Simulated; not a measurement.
# Ge2I2Sr, PBE: a self-consistent calculation at fixed positions

Program: an electronic-structure code (development build), plane waves with its own PAW datasets. The cell is a known structure type with other elements put in, at an estimated volume. It was generated, and needn't be a real material.

## Input

Lengths are in Å, energies in eV and positions fractional. Keys for the starting density, mixing and convergence are left out.

```yaml
crystal:
  lattice:
    - [0.0, 5.021599, 0.0]
    - [5.021599, 0.0, 0.0]
    - [2.510799, 2.510799, -6.121837]
  atoms:
    - { symbol: Ge, position: [0.386, 0.386, 0.228] }
    - { symbol: Ge, position: [0.614, 0.614, 0.772] }
    - { symbol: I, position: [0.75, 0.25, 0.5] }
    - { symbol: I, position: [0.25, 0.75, 0.5] }
    - { symbol: Sr, position: [0.0, 0.0, 0.0] }
kpoints:
  mp_grid: { grid: [4, 4, 3], shift: [0.5, 0.5, 0.5] }
magnetization:
  spin_polarized: false
scf:
  occupations: { method: fermi_dirac }
  lower_state_search: "off"
hamiltonian:
  pseudopotentials: { kind: paw }
  xc: pbe
basis:
  ecutwfc: 420
```

## Result

- Free energy: -27159.7088 eV per cell, -5431.9418 eV per atom (its zero depends on the PAW datasets)
- Energy extrapolated to zero smearing: -27159.6230 eV per cell
- Valence electrons: 72
- k-points at the start of the run: 16
- Spin: not polarised

Electrons near each atom are the smooth valence density's integral over a sphere (radii in Å: Ge 1.40, I 1.40, Sr 1.40). The spheres may overlap, only waves up to 11 Å⁻¹ are summed, and the values aren't ionic charges.

| Atom | Electrons |
|---|---|
| Ge 1 | 12.62 |
| Ge 2 | 12.62 |
| I 3 | 15.10 |
| I 4 | 15.10 |
| Sr 5 | 7.93 |

Long-wave Fourier components of the smooth valence density, as its integral over the cell times exp(-iG·r), in electrons:

| h k l | d, Å | Re | Im |
|---|---|---|---|
| 0 0 1 | 6.122 | -18.1 | 0.00 |
| 0 1 0 | 4.646 | -11.0 | 0.00 |
| 0 1 1 | 4.646 | -11.0 | 0.00 |
| 1 0 0 | 4.646 | -11.0 | 0.00 |
| 1 0 1 | 4.646 | -11.0 | 0.00 |
| 1 1 1 | 3.551 | 3.34 | 0.00 |
| 1 -1 0 | 3.551 | 3.36 | 0.00 |
| 0 1 2 | 3.167 | 15.6 | 0.00 |
| 0 1 -1 | 3.167 | 15.6 | 0.00 |
| 1 0 2 | 3.167 | 15.6 | 0.00 |
| 1 0 -1 | 3.167 | 15.6 | 0.00 |
| 1 -1 1 | 3.071 | 28.0 | 0.00 |
| 1 -1 -1 | 3.071 | 28.0 | 0.00 |
| 1 1 0 | 3.071 | 28.0 | 0.00 |

This state isn't known to be the ground state.
